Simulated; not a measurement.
# Hg2Bi4O8, PBE: a self-consistent calculation at fixed positions

Program: an electronic-structure code (development build), plane waves with its own PAW datasets. The cell is a known structure type with other elements put in, then strained and with its atoms displaced. It was generated, and needn't be a real material.

## Input

Lengths are in Å, energies in eV and positions fractional. Keys for the starting density, mixing and convergence are left out.

```yaml
crystal:
  lattice:
    - [-0.029578, 5.01516, 4.86215]
    - [4.923099, 0.038851, 4.793722]
    - [4.977996, 5.001628, -0.016046]
  atoms:
    - { symbol: Hg, position: [0.399743, 0.372787, 0.344487] }
    - { symbol: Hg, position: [0.621651, 0.603464, 0.617121] }
    - { symbol: Bi, position: [0.999851, 0.007263, 0.977544] }
    - { symbol: Bi, position: [0.488455, 0.982089, 0.014501] }
    - { symbol: Bi, position: [0.000106, 0.991591, 0.506898] }
    - { symbol: Bi, position: [0.023623, 0.50012, 0.99131] }
    - { symbol: O, position: [0.25274, 0.210332, 0.217383] }
    - { symbol: O, position: [0.190423, 0.800569, 0.746022] }
    - { symbol: O, position: [0.2272, 0.259497, 0.793812] }
    - { symbol: O, position: [0.78647, 0.185258, 0.780659] }
    - { symbol: O, position: [0.793819, 0.252012, 0.211605] }
    - { symbol: O, position: [0.79465, 0.762348, 0.757124] }
    - { symbol: O, position: [0.218806, 0.820546, 0.226234] }
    - { symbol: O, position: [0.832967, 0.723549, 0.163202] }
kpoints:
  mp_grid: { grid: [3, 3, 3], shift: [0.0, 0.5, 0.0] }
magnetization:
  spin_polarized: false
scf:
  occupations: { method: fermi_dirac, width: 0.1315 }
  lower_state_search: "off"
hamiltonian:
  pseudopotentials: { kind: paw }
  xc: pbe
basis:
  ecutwfc: 420
```

## Result

- Free energy: -81740.5792 eV per cell, -5838.6128 eV per atom (its zero depends on the PAW datasets)
- Energy extrapolated to zero smearing: -81740.3951 eV per cell
- Valence electrons: 148
- k-points at the start of the run: 14
- Spin: not polarised

Electrons near each atom are the smooth valence density's integral over a sphere (radii in Å: Hg 1.40, Bi 1.40, O 0.95). The spheres may overlap, only waves up to 11 Å⁻¹ are summed, and the values aren't ionic charges.

| Atom | Electrons |
|---|---|
| Hg 1 | 18.38 |
| Hg 2 | 18.39 |
| Bi 3 | 12.94 |
| Bi 4 | 12.82 |
| Bi 5 | 12.90 |
| Bi 6 | 13.01 |
| O 7 | 5.65 |
| O 8 | 5.69 |
| O 9 | 5.59 |
| O 10 | 5.67 |
| O 11 | 5.57 |
| O 12 | 5.64 |
| O 13 | 5.66 |
| O 14 | 5.71 |

Long-wave Fourier components of the smooth valence density, as its integral over the cell times exp(-iG·r), in electrons:

| h k l | d, Å | Re | Im |
|---|---|---|---|
| 1 0 0 | 5.735 | 8.62 | -1.54 |
| 0 0 1 | 5.713 | 10.4 | -0.06 |
| 1 1 1 | 5.688 | -9.65 | 3.82 |
| 0 1 0 | 5.628 | 5.03 | -0.75 |
| 1 0 1 | 4.989 | 1.05 | 3.70 |
| 0 1 1 | 4.965 | -1.38 | 0.43 |
| 1 1 0 | 4.835 | 5.53 | 0.17 |
| 1 1 2 | 3.528 | -30.5 | -3.60 |
| 1 -1 0 | 3.510 | 29.7 | -8.56 |
| 1 0 -1 | 3.494 | 30.7 | -9.14 |
| 2 1 1 | 3.491 | -29.2 | 4.73 |
| 0 1 -1 | 3.454 | 28.9 | -3.52 |
| 1 2 1 | 3.434 | -28.8 | -7.11 |
| 2 0 1 | 3.008 | 29.5 | 1.18 |

This state isn't known to be the ground state.
